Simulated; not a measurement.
# O2Pt4S6, PBEsol: a self-consistent calculation at fixed positions

Program: an electronic-structure code (development build), plane waves with its own PAW datasets. The cell is a known structure type with other elements put in, at an estimated volume. It was generated, and needn't be a real material.

## Input

Lengths are in Å, energies in eV and positions fractional. Keys for the starting density, mixing and convergence are left out.

```yaml
crystal:
  lattice:
    - [4.159437, 5.312771, 0.0]
    - [4.159437, -5.312771, 0.0]
    - [0.0, 0.0, -5.006383]
  atoms:
    - { symbol: O, position: [0.6859, 0.3141, 0.75] }
    - { symbol: O, position: [0.3141, 0.6859, 0.25] }
    - { symbol: Pt, position: [0.8464, 0.8464, 0.0] }
    - { symbol: Pt, position: [0.1536, 0.1536, 0.5] }
    - { symbol: Pt, position: [0.1536, 0.1536, 0.0] }
    - { symbol: Pt, position: [0.8464, 0.8464, 0.5] }
    - { symbol: S, position: [0.5842, 0.8306, 0.75] }
    - { symbol: S, position: [0.4158, 0.1694, 0.25] }
    - { symbol: S, position: [0.8306, 0.5842, 0.25] }
    - { symbol: S, position: [0.1694, 0.4158, 0.75] }
    - { symbol: S, position: [0.1147, 0.8853, 0.75] }
    - { symbol: S, position: [0.8853, 0.1147, 0.25] }
kpoints:
  mp_grid: { grid: [3, 3, 4], shift: [0.5, 0.5, 0.0] }
magnetization:
  spin_polarized: false
scf:
  occupations: { method: gaussian, width: 0.0686 }
  lower_state_search: "off"
hamiltonian:
  pseudopotentials: { kind: paw }
  xc: pbesol
basis:
  ecutwfc: 420
```

## Result

- Free energy: -55947.3189 eV per cell, -4662.2766 eV per atom (its zero depends on the PAW datasets)
- Energy extrapolated to zero smearing: -55947.2946 eV per cell
- Valence electrons: 120
- k-points at the start of the run: 12
- Spin: not polarised

Electrons near each atom are the smooth valence density's integral over a sphere (radii in Å: O 0.95, Pt 1.40, S 1.32). The spheres may overlap, only waves up to 11 Å⁻¹ are summed, and the values aren't ionic charges.

| Atom | Electrons |
|---|---|
| O 1 | 5.20 |
| O 2 | 5.20 |
| Pt 3 | 18.10 |
| Pt 4 | 18.10 |
| Pt 5 | 18.10 |
| Pt 6 | 18.10 |
| S 7 | 5.58 |
| S 8 | 5.58 |
| S 9 | 5.58 |
| S 10 | 5.58 |
| S 11 | 6.32 |
| S 12 | 6.32 |

Long-wave Fourier components of the smooth valence density, as its integral over the cell times exp(-iG·r), in electrons:

| h k l | d, Å | Re | Im |
|---|---|---|---|
| 0 1 0 | 6.550 | 35.3 | 0.00 |
| 1 0 0 | 6.550 | 35.3 | 0.00 |
| 1 -1 0 | 5.313 | 53.8 | 0.00 |
| 1 1 0 | 4.159 | -14.0 | 0.00 |
| 0 1 1 | 3.978 | 2.08 | 0.00 |
| 0 1 -1 | 3.978 | -2.08 | 0.00 |
| 1 0 1 | 3.978 | -2.08 | 0.00 |
| 1 0 -1 | 3.978 | 2.08 | 0.00 |
| 1 -1 1 | 3.643 | 0.30 | 0.00 |
| 1 -1 -1 | 3.643 | -0.30 | 0.00 |
| 0 2 0 | 3.275 | -22.1 | 0.00 |
| 2 0 0 | 3.275 | -22.1 | 0.00 |
| 1 -2 0 | 3.259 | 33.7 | 0.00 |
| 2 -1 0 | 3.259 | 33.7 | 0.00 |

This state isn't known to be the ground state.
